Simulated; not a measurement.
# Zn2Ti4F8, r2SCAN: a self-consistent calculation at fixed positions

Program: an electronic-structure code (development build), plane waves with its own PAW datasets. The cell is a known structure type with other elements put in, at an estimated volume. It was generated, and needn't be a real material.

## Input

Lengths are in Å, energies in eV and positions fractional. Keys for the starting density, mixing and convergence are left out.

```yaml
crystal:
  lattice:
    - [0.0, 4.28379652, 4.28379652]
    - [4.28379652, 0.0, 4.28379652]
    - [4.28379652, 4.28379652, 0.0]
  atoms:
    - { symbol: Zn, position: [0.125, 0.125, 0.125] }
    - { symbol: Zn, position: [0.875, 0.875, 0.875] }
    - { symbol: Ti, position: [0.5, 0.5, 0.5] }
    - { symbol: Ti, position: [0.0, 0.5, 0.5] }
    - { symbol: Ti, position: [0.5, 0.5, 0.0] }
    - { symbol: Ti, position: [0.5, 0.0, 0.5] }
    - { symbol: F, position: [0.2641, 0.2641, 0.2641] }
    - { symbol: F, position: [0.2923, 0.7359, 0.7359] }
    - { symbol: F, position: [0.2641, 0.2641, 0.7077] }
    - { symbol: F, position: [0.7359, 0.2923, 0.7359] }
    - { symbol: F, position: [0.7077, 0.2641, 0.2641] }
    - { symbol: F, position: [0.7359, 0.7359, 0.7359] }
    - { symbol: F, position: [0.2641, 0.7077, 0.2641] }
    - { symbol: F, position: [0.7359, 0.7359, 0.2923] }
kpoints:
  mp_grid: { grid: [4, 4, 4], shift: [0.0, 0.0, 0.0] }
magnetization:
  spin_polarized: false
scf:
  occupations: { method: fermi_dirac, width: 0.0674 }
  lower_state_search: "off"
hamiltonian:
  pseudopotentials: { kind: paw }
  xc: r2scan
basis:
  ecutwfc: 500
```

## Result

- Free energy: -23147.6306 eV per cell, -1653.4022 eV per atom (its zero depends on the PAW datasets)
- Energy extrapolated to zero smearing: -23147.5448 eV per cell
- Valence electrons: 128
- k-points at the start of the run: 8
- Spin: not polarised

Electrons near each atom are the smooth valence density's integral over a sphere (radii in Å: Zn 1.40, Ti 1.40, F 0.96). The spheres may overlap, only waves up to 11 Å⁻¹ are summed, and the values aren't ionic charges.

| Atom | Electrons |
|---|---|
| Zn 1 | 11.43 |
| Zn 2 | 11.43 |
| Ti 3 | 11.66 |
| Ti 4 | 11.66 |
| Ti 5 | 11.66 |
| Ti 6 | 11.66 |
| F 7 | 6.86 |
| F 8 | 6.86 |
| F 9 | 6.86 |
| F 10 | 6.86 |
| F 11 | 6.86 |
| F 12 | 6.86 |
| F 13 | 6.86 |
| F 14 | 6.86 |

Long-wave Fourier components of the smooth valence density, as its integral over the cell times exp(-iG·r), in electrons:

| h k l | d, Å | Re | Im |
|---|---|---|---|
| 0 0 1 | 4.947 | -11.4 | 0.00 |
| 0 1 0 | 4.947 | -11.4 | 0.00 |
| 1 0 0 | 4.947 | -11.4 | 0.00 |
| 1 1 1 | 4.947 | 11.4 | 0.00 |
| 0 1 -1 | 3.029 | 18.4 | 0.00 |
| 1 0 -1 | 3.029 | 18.4 | 0.00 |
| 1 1 2 | 3.029 | -18.4 | 0.00 |
| 1 2 1 | 3.029 | -18.4 | 0.00 |
| 1 -1 0 | 3.029 | 18.4 | 0.00 |
| 2 1 1 | 3.029 | -18.4 | 0.00 |
| 0 1 2 | 2.583 | -22.1 | 0.00 |
| 0 2 1 | 2.583 | -22.1 | 0.00 |
| 1 0 2 | 2.583 | -22.1 | 0.00 |
| 1 1 -1 | 2.583 | 22.1 | 0.00 |

This state isn't known to be the ground state.
